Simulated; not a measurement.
# Ir5, PBEsol with spin-orbit coupling: a self-consistent calculation at fixed positions

Program: an electronic-structure code (development build), plane waves with its own PAW datasets. The cell is a crystal's, with a point defect. It was generated, and needn't be a real material.

## Input

Lengths are in Å, energies in eV and positions fractional. Keys for the starting density, mixing and convergence are left out.

```yaml
crystal:
  lattice:
    - [5.304394, 0.026821, -0.095781]
    - [-2.628969, 4.65019, 0.043769]
    - [-0.076668, -0.003809, 4.212628]
  atoms:
    - { symbol: Ir, position: [0.483261, 0.982396, 0.504955] }
    - { symbol: Ir, position: [0.483179, 0.477747, 0.524973] }
    - { symbol: Ir, position: [0.994124, 0.506904, 0.483604] }
    - { symbol: Ir, position: [0.346449, 0.671576, 0.027769] }
    - { symbol: Ir, position: [0.692654, 0.35723, 0.993885] }
kpoints:
  mp_grid: { grid: [4, 4, 4], shift: [0.0, 0.0, 0.0] }
magnetization:
  noncollinear: true
  spin_orbit: true
scf:
  occupations: { method: fermi_dirac }
hamiltonian:
  pseudopotentials: { kind: paw_fr }
  xc: pbesol
basis:
  ecutwfc: 420
```

## Result

- Free energy: -59145.8773 eV per cell, -11829.1755 eV per atom (its zero depends on the PAW datasets)
- Energy extrapolated to zero smearing: -59145.7426 eV per cell
- Valence electrons: 85
- k-points at the start of the run: 36
- Spin: spinor wavefunctions, with every site's spin moment under 0.01 μB

Electrons near each atom are the smooth valence density's integral over a sphere (radii in Å: Ir 1.40). The spheres may overlap, only waves up to 11 Å⁻¹ are summed, and the values aren't ionic charges.

| Atom | Electrons |
|---|---|
| Ir 1 | 16.05 |
| Ir 2 | 16.14 |
| Ir 3 | 16.15 |
| Ir 4 | 16.01 |
| Ir 5 | 16.01 |

Long-wave Fourier components of the smooth valence density, as its integral over the cell times exp(-iG·r), in electrons:

| h k l | d, Å | Re | Im |
|---|---|---|---|
| 0 1 0 | 4.663 | -27.8 | 1.53 |
| 1 0 0 | 4.629 | -25.3 | -0.80 |
| 1 -1 0 | 4.589 | -25.9 | -1.03 |
| 0 0 1 | 4.211 | -12.7 | -0.65 |
| 1 0 -1 | 3.166 | 2.34 | 5.20 |
| 1 -1 -1 | 3.151 | -1.48 | -1.69 |
| 0 1 -1 | 3.127 | -3.28 | 0.31 |
| 0 1 1 | 3.123 | 0.98 | 1.08 |
| 1 0 1 | 3.066 | -0.92 | 0.93 |
| 1 -1 1 | 3.056 | 2.31 | 4.17 |
| 1 1 0 | 2.694 | 8.23 | -3.46 |
| 1 -2 0 | 2.670 | 8.72 | 4.62 |
| 2 -1 0 | 2.651 | 8.46 | -3.39 |
| 0 2 0 | 2.332 | 15.8 | 4.02 |

This state isn't known to be the ground state.
